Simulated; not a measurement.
# LaFeGe3, PBE: a self-consistent calculation at fixed positions

Program: an electronic-structure code (development build), plane waves with its own PAW datasets. The cell is strained, with displaced atoms. It was generated, and needn't be a real material.

## Input

Lengths are in Å, energies in eV and positions fractional. Keys for the starting density, mixing and convergence are left out.

```yaml
crystal:
  lattice:
    - [0.223735, 4.496231, 0.098771]
    - [4.480389, 0.223735, 0.011939]
    - [2.338427, 2.247178, -5.020257]
  atoms:
    - { symbol: La, position: [0.089024, 0.995048, 0.969241] }
    - { symbol: Fe, position: [0.662243, 0.623177, 0.711757] }
    - { symbol: Ge, position: [0.430671, 0.44496, 0.118871] }
    - { symbol: Ge, position: [0.791739, 0.222355, 0.498083] }
    - { symbol: Ge, position: [0.242554, 0.744999, 0.519869] }
kpoints:
  mp_grid: { grid: [4, 5, 4], shift: [0.5, 0.0, 0.5] }
magnetization:
  spin_polarized: false
scf:
  occupations: { method: fermi_dirac }
  lower_state_search: "off"
hamiltonian:
  pseudopotentials: { kind: paw }
  xc: pbe
basis:
  ecutwfc: 420
```

## Result

- Free energy: -23617.0025 eV per cell, -4723.4005 eV per atom (its zero depends on the PAW datasets)
- Energy extrapolated to zero smearing: -23616.9559 eV per cell
- Valence electrons: 69
- k-points at the start of the run: 40
- Spin: not polarised

Electrons near each atom are the smooth valence density's integral over a sphere (radii in Å: La 1.40, Fe 1.40, Ge 1.40). The spheres may overlap, only waves up to 11 Å⁻¹ are summed, and the values aren't ionic charges.

| Atom | Electrons |
|---|---|
| La 1 | 8.25 |
| Fe 2 | 16.14 |
| Ge 3 | 13.20 |
| Ge 4 | 12.87 |
| Ge 5 | 12.92 |

Long-wave Fourier components of the smooth valence density, as its integral over the cell times exp(-iG·r), in electrons:

| h k l | d, Å | Re | Im |
|---|---|---|---|
| 0 0 1 | 5.072 | -11.2 | 8.35 |
| 1 0 0 | 4.163 | -8.57 | 2.93 |
| 0 1 0 | 4.089 | -12.4 | 5.87 |
| 0 1 1 | 4.082 | -14.3 | -5.85 |
| 1 0 1 | 4.030 | -16.2 | -7.86 |
| 1 1 1 | 3.330 | 6.44 | 0.26 |
| 1 -1 0 | 3.015 | 5.55 | -0.17 |
| 1 1 0 | 2.829 | 25.9 | -6.18 |
| 1 0 -1 | 2.757 | 5.32 | -7.25 |
| 1 1 2 | 2.741 | 25.6 | 1.91 |
| 0 1 -1 | 2.698 | 8.07 | -2.88 |
| 0 1 2 | 2.693 | 13.2 | 6.38 |
| 1 0 2 | 2.643 | 8.01 | 1.72 |
| 1 -1 -1 | 2.624 | 20.0 | -7.49 |

This state isn't known to be the ground state.
